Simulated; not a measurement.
# Os2Y2In4, LDA with spin-orbit coupling: a self-consistent calculation at fixed positions

Program: an electronic-structure code (development build), plane waves with its own PAW datasets. The cell is a known structure type with other elements put in, then strained and with its atoms displaced. It was generated, and needn't be a real material.

## Input

Lengths are in Å, energies in eV and positions fractional. Keys for the starting density, mixing and convergence are left out.

```yaml
crystal:
  lattice:
    - [4.376183, -0.042444, 0.007023]
    - [2.239336, -5.358815, 0.012937]
    - [-0.011881, 0.013206, -7.456368]
  atoms:
    - { symbol: Os, position: [0.794636, 0.422351, 0.734345] }
    - { symbol: Os, position: [0.239049, 0.555639, 0.251667] }
    - { symbol: "Y", position: [0.035339, 0.841064, 0.754459] }
    - { symbol: "Y", position: [0.931952, 0.184722, 0.256178] }
    - { symbol: In, position: [0.346709, 0.265103, 0.968958] }
    - { symbol: In, position: [0.647511, 0.682435, 0.458974] }
    - { symbol: In, position: [0.670711, 0.687733, 0.035901] }
    - { symbol: In, position: [0.336377, 0.303038, 0.551271] }
kpoints:
  mp_grid: { grid: [5, 4, 3], shift: [0.0, 0.5, 0.5] }
magnetization:
  noncollinear: true
  spin_orbit: true
scf:
  occupations: { method: fermi_dirac }
hamiltonian:
  pseudopotentials: { kind: paw_fr }
  xc: lda
basis:
  ecutwfc: 420
```

## Result

- Free energy: -51622.2945 eV per cell, -6452.7868 eV per atom (its zero depends on the PAW datasets)
- Energy extrapolated to zero smearing: -51622.2002 eV per cell
- Valence electrons: 106
- k-points at the start of the run: 30
- Spin: spinor wavefunctions, with every site's spin moment under 0.01 μB

Electrons near each atom are the smooth valence density's integral over a sphere (radii in Å: Os 1.40, Y 1.40, In 1.40). The spheres may overlap, only waves up to 11 Å⁻¹ are summed, and the values aren't ionic charges.

| Atom | Electrons |
|---|---|
| Os 1 | 14.98 |
| Os 2 | 14.94 |
| Y 3 | 8.86 |
| Y 4 | 8.93 |
| In 5 | 11.70 |
| In 6 | 11.83 |
| In 7 | 11.72 |
| In 8 | 11.82 |

Long-wave Fourier components of the smooth valence density, as its integral over the cell times exp(-iG·r), in electrons:

| h k l | d, Å | Re | Im |
|---|---|---|---|
| 0 0 1 | 7.456 | -1.22 | 0.29 |
| 0 1 0 | 5.337 | -29.5 | -3.47 |
| 0 1 -1 | 4.347 | -2.40 | -2.09 |
| 0 1 1 | 4.333 | 9.53 | 2.84 |
| 1 1 0 | 4.076 | -7.93 | -2.26 |
| 1 0 0 | 4.021 | -3.22 | 0.96 |
| 0 0 2 | 3.728 | -3.72 | -2.53 |
| 1 1 -1 | 3.583 | -8.36 | 2.92 |
| 1 1 1 | 3.570 | 2.68 | -0.55 |
| 1 0 -1 | 3.542 | 9.71 | -2.77 |
| 1 0 1 | 3.537 | -9.65 | 2.26 |
| 0 1 -2 | 3.061 | 6.44 | -1.59 |
| 0 1 2 | 3.051 | 1.19 | 3.86 |
| 1 2 0 | 2.787 | 12.7 | 4.66 |

This state isn't known to be the ground state.
